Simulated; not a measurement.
# CaSe, PBE: a self-consistent calculation at fixed positions

Program: an electronic-structure code (development build), plane waves with its own PAW datasets. The cell is a known structure type with other elements put in, then strained and with its atoms displaced. It was generated, and needn't be a real material.

## Input

Lengths are in Å, energies in eV and positions fractional. Keys for the starting density, mixing and convergence are left out.

```yaml
crystal:
  lattice:
    - [0.023315, 3.039425, 2.966684]
    - [2.959697, 0.026611, 2.963388]
    - [3.076763, 3.153196, -0.090455]
  atoms:
    - { symbol: Ca, position: [0.975397, 0.03583, 0.990047] }
    - { symbol: Se, position: [0.506588, 0.501692, 0.478682] }
kpoints:
  mp_grid: { grid: [5, 5, 5], shift: [0.5, 0.5, 0.5] }
magnetization:
  spin_polarized: false
scf:
  occupations: { method: fermi_dirac }
  lower_state_search: "off"
hamiltonian:
  pseudopotentials: { kind: paw }
  xc: pbe
basis:
  ecutwfc: 420
```

## Result

- Free energy: -7289.9336 eV per cell, -3644.9668 eV per atom (its zero depends on the PAW datasets)
- Energy extrapolated to zero smearing: -7289.9336 eV per cell
- Valence electrons: 26
- k-points at the start of the run: 63
- Spin: not polarised

Electrons near each atom are the smooth valence density's integral over a sphere (radii in Å: Ca 1.40, Se 1.40). The spheres may overlap, only waves up to 11 Å⁻¹ are summed, and the values aren't ionic charges.

| Atom | Electrons |
|---|---|
| Ca 1 | 8.38 |
| Se 2 | 15.11 |

Long-wave Fourier components of the smooth valence density, as its integral over the cell times exp(-iG·r), in electrons:

| h k l | d, Å | Re | Im |
|---|---|---|---|
| 0 0 1 | 3.625 | -5.75 | -1.24 |
| 1 1 1 | 3.484 | -5.69 | -1.04 |
| 1 0 0 | 3.451 | -5.77 | 1.46 |
| 0 1 0 | 3.443 | -5.85 | -1.27 |
| 1 0 1 | 3.080 | 16.7 | 2.26 |
| 1 1 0 | 3.008 | 16.5 | -0.96 |
| 0 1 1 | 3.003 | 16.4 | 0.45 |
| 1 1 2 | 2.201 | 12.4 | 2.04 |
| 0 1 -1 | 2.182 | 12.2 | -2.37 |
| 1 0 -1 | 2.158 | 12.2 | -1.09 |
| 2 1 1 | 2.123 | 12.1 | 0.90 |
| 1 -1 0 | 2.103 | 11.7 | 1.18 |
| 1 2 1 | 2.094 | 11.8 | -0.31 |
| 1 0 2 | 1.893 | -3.90 | -0.73 |

This state isn't known to be the ground state.
